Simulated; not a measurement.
# B2Co3Hf, HSE06: a self-consistent calculation at fixed positions

Program: an electronic-structure code (development build), plane waves with its own PAW datasets. The cell matches entry 1511014 of the Crystallography Open Database, at 0.983 times its volume per atom.

## Input

Lengths are in Å, energies in eV and positions fractional. Keys for the starting density, mixing and convergence are left out.

```yaml
crystal:
  lattice:
    - [2.406152, 4.167575, 0.0]
    - [-2.406152, 4.167575, 0.0]
    - [0.0, 0.0, 3.018627]
  atoms:
    - { symbol: B, position: [0.3333, 0.3334, 0.0] }
    - { symbol: B, position: [0.6666, 0.6667, 0.0] }
    - { symbol: Co, position: [0.5, 0.5, 0.5] }
    - { symbol: Co, position: [0.5, 0.0, 0.5] }
    - { symbol: Co, position: [0.0, 0.5, 0.5] }
    - { symbol: Hf, position: [0.0, 0.0, 0.0] }
kpoints:
  mp_grid: { grid: [3, 3, 4], shift: [0, 0, 0] }
magnetization:
  spin_polarized: false
scf:
  occupations: { method: gaussian, width: 0.2194 }
hamiltonian:
  pseudopotentials: { kind: paw }
  xc: hse06
basis:
  ecutwfc: 420
```

## Result

The hybrid ran on the mesh above. Its free energy and density were then corrected to a 4×4×6 mesh, by adding the change that a PBE run showed between the two meshes.

- Free energy: -31407.7583 eV per cell, -5234.6264 eV per atom (its zero depends on the PAW datasets)
- Valence electrons: 83
- k-points at the start of the run: 12
- Spin: not polarised

Electrons near each atom are the smooth valence density's integral over a sphere (radii in Å: B 1.15, Co 1.39, Hf 1.40). The spheres may overlap, only waves up to 11 Å⁻¹ are summed, and the values aren't ionic charges.

| Atom | Electrons |
|---|---|
| B 1 | 3.20 |
| B 2 | 3.20 |
| Co 3 | 17.72 |
| Co 4 | 17.71 |
| Co 5 | 17.71 |
| Hf 6 | 23.86 |

Long-wave Fourier components of the smooth valence density, as its integral over the cell times exp(-iG·r), in electrons:

| h k l | d, Å | Re | Im |
|---|---|---|---|
| 0 1 0 | 4.168 | 4.16 | 0.00 |
| 1 0 0 | 4.168 | 4.16 | 0.00 |
| 1 1 0 | 4.168 | 4.17 | 0.00 |
| 0 0 1 | 3.019 | -18.0 | 0.00 |
| 0 1 1 | 2.445 | 25.1 | 0.00 |
| 0 1 -1 | 2.445 | 25.1 | 0.00 |
| 1 0 1 | 2.445 | 25.1 | 0.00 |
| 1 0 -1 | 2.445 | 25.1 | 0.00 |
| 1 1 1 | 2.445 | 25.1 | 0.00 |
| 1 1 -1 | 2.445 | 25.1 | 0.00 |
| 1 -1 0 | 2.406 | 5.21 | 0.00 |
| 1 2 0 | 2.406 | 5.21 | 0.00 |
| 2 1 0 | 2.406 | 5.21 | 0.00 |
| 0 2 0 | 2.084 | 41.7 | 0.00 |

This state isn't known to be the ground state.
